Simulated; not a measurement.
# Tb3NIn, PBE: a self-consistent calculation at fixed positions

Program: an electronic-structure code (development build), plane waves with its own PAW datasets. The cell is a known structure type with other elements put in, then strained and with its atoms displaced. It was generated, and needn't be a real material.

## Input

Lengths are in Å, energies in eV and positions fractional. Keys for the starting density, mixing and convergence are left out.

```yaml
crystal:
  lattice:
    - [4.822985, 0.018904, -0.00867]
    - [0.018904, 4.754397, -0.009457]
    - [-0.00867, -0.009457, 4.769649]
  atoms:
    - { symbol: Tb, position: [0.506198, 0.501511, 0.999229] }
    - { symbol: Tb, position: [0.003674, 0.505569, 0.497636] }
    - { symbol: Tb, position: [0.500126, 0.997399, 0.505918] }
    - { symbol: "N", position: [0.499829, 0.482853, 0.492155] }
    - { symbol: In, position: [0.002192, 0.00836, 0.994008] }
kpoints:
  mp_grid: { grid: [4, 4, 4], shift: [0.0, 0.5, 0.5] }
magnetization:
  spin_polarized: false
scf:
  occupations: { method: fermi_dirac }
  lower_state_search: "off"
hamiltonian:
  pseudopotentials: { kind: paw }
  xc: pbe
basis:
  ecutwfc: 420
```

## Result

- Free energy: -35802.4084 eV per cell, -7160.4817 eV per atom (its zero depends on the PAW datasets)
- Energy extrapolated to zero smearing: -35801.2886 eV per cell
- Valence electrons: 75
- k-points at the start of the run: 32
- Spin: not polarised

Electrons near each atom are the smooth valence density's integral over a sphere (radii in Å: Tb 1.40, N 1.02, In 1.40). The spheres may overlap, only waves up to 11 Å⁻¹ are summed, and the values aren't ionic charges.

| Atom | Electrons |
|---|---|
| Tb 1 | 16.99 |
| Tb 2 | 16.97 |
| Tb 3 | 17.00 |
| N 4 | 4.87 |
| In 5 | 11.57 |

Long-wave Fourier components of the smooth valence density, as its integral over the cell times exp(-iG·r), in electrons:

| h k l | d, Å | Re | Im |
|---|---|---|---|
| 1 0 0 | 4.823 | -9.29 | 0.10 |
| 0 0 1 | 4.770 | -9.24 | 0.58 |
| 0 1 0 | 4.754 | -9.23 | -0.10 |
| 1 1 0 | 3.399 | -0.50 | -0.21 |
| 1 0 -1 | 3.397 | -0.47 | 0.88 |
| 1 0 1 | 3.385 | -0.48 | 0.45 |
| 0 1 -1 | 3.374 | -0.52 | -1.65 |
| 1 -1 0 | 3.373 | -0.51 | -0.39 |
| 0 1 1 | 3.361 | -0.53 | 0.54 |
| 1 1 -1 | 2.775 | 36.4 | -1.72 |
| 1 1 1 | 2.761 | 36.4 | -1.89 |
| 1 -1 1 | 2.754 | 36.3 | 0.15 |
| 1 -1 -1 | 2.753 | 36.3 | 0.33 |
| 2 0 0 | 2.411 | 37.6 | -1.36 |

This state isn't known to be the ground state.
